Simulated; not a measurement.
# VO3Ba, r2SCAN: a self-consistent calculation at fixed positions

Program: an electronic-structure code (development build), plane waves with its own PAW datasets. The cell is a known structure type with other elements put in, at an estimated volume. It was generated, and needn't be a real material.

## Input

Lengths are in Å, energies in eV and positions fractional. Keys for the starting density, mixing and convergence are left out.

```yaml
crystal:
  lattice:
    - [3.92596637, 0.0, 0.0]
    - [0.0, 3.92596637, 0.0]
    - [0.0, 0.0, 3.95891632]
  atoms:
    - { symbol: V, position: [0.5, 0.5, 0.51] }
    - { symbol: O, position: [0.5, 0.0, 0.479] }
    - { symbol: O, position: [0.0, 0.5, 0.479] }
    - { symbol: O, position: [0.5, 0.5, 0.978] }
    - { symbol: Ba, position: [0.0, 0.0, 0.0] }
kpoints:
  mp_grid: { grid: [5, 5, 5], shift: [0.0, 0.0, 0.0] }
magnetization:
  spin_polarized: false
scf:
  occupations: { method: fermi_dirac }
  lower_state_search: "off"
hamiltonian:
  pseudopotentials: { kind: paw }
  xc: r2scan
basis:
  ecutwfc: 500
```

## Result

- Free energy: -10594.1089 eV per cell, -2118.8218 eV per atom (its zero depends on the PAW datasets)
- Energy extrapolated to zero smearing: -10594.0653 eV per cell
- Valence electrons: 41
- k-points at the start of the run: 18
- Spin: not polarised

Electrons near each atom are the smooth valence density's integral over a sphere (radii in Å: V 1.40, O 0.95, Ba 1.40). The spheres may overlap, only waves up to 11 Å⁻¹ are summed, and the values aren't ionic charges.

| Atom | Electrons |
|---|---|
| V 1 | 13.11 |
| O 2 | 5.74 |
| O 3 | 5.74 |
| O 4 | 5.74 |
| Ba 5 | 7.47 |

Long-wave Fourier components of the smooth valence density, as the integral over the cell of the density times exp(-iG·r), in electrons:

| h k l | d, Å | Re | Im |
|---|---|---|---|
| 0 0 1 | 3.959 | -9.52 | -0.02 |
| 0 1 0 | 3.926 | -9.54 | 0.00 |
| 1 0 0 | 3.926 | -9.54 | 0.00 |
| 0 1 1 | 2.788 | 6.42 | -1.10 |
| 0 1 -1 | 2.788 | 6.42 | 1.10 |
| 1 0 1 | 2.788 | 6.42 | -1.10 |
| 1 0 -1 | 2.788 | 6.42 | 1.10 |
| 1 1 0 | 2.776 | 6.34 | 0.00 |
| 1 -1 0 | 2.776 | 6.34 | 0.00 |
| 1 1 1 | 2.273 | 5.84 | 1.87 |
| 1 1 -1 | 2.273 | 5.84 | -1.87 |
| 1 -1 1 | 2.273 | 5.84 | 1.87 |
| 1 -1 -1 | 2.273 | 5.84 | -1.87 |
| 0 0 2 | 1.980 | 15.1 | 1.70 |

This state isn't known to be the ground state.
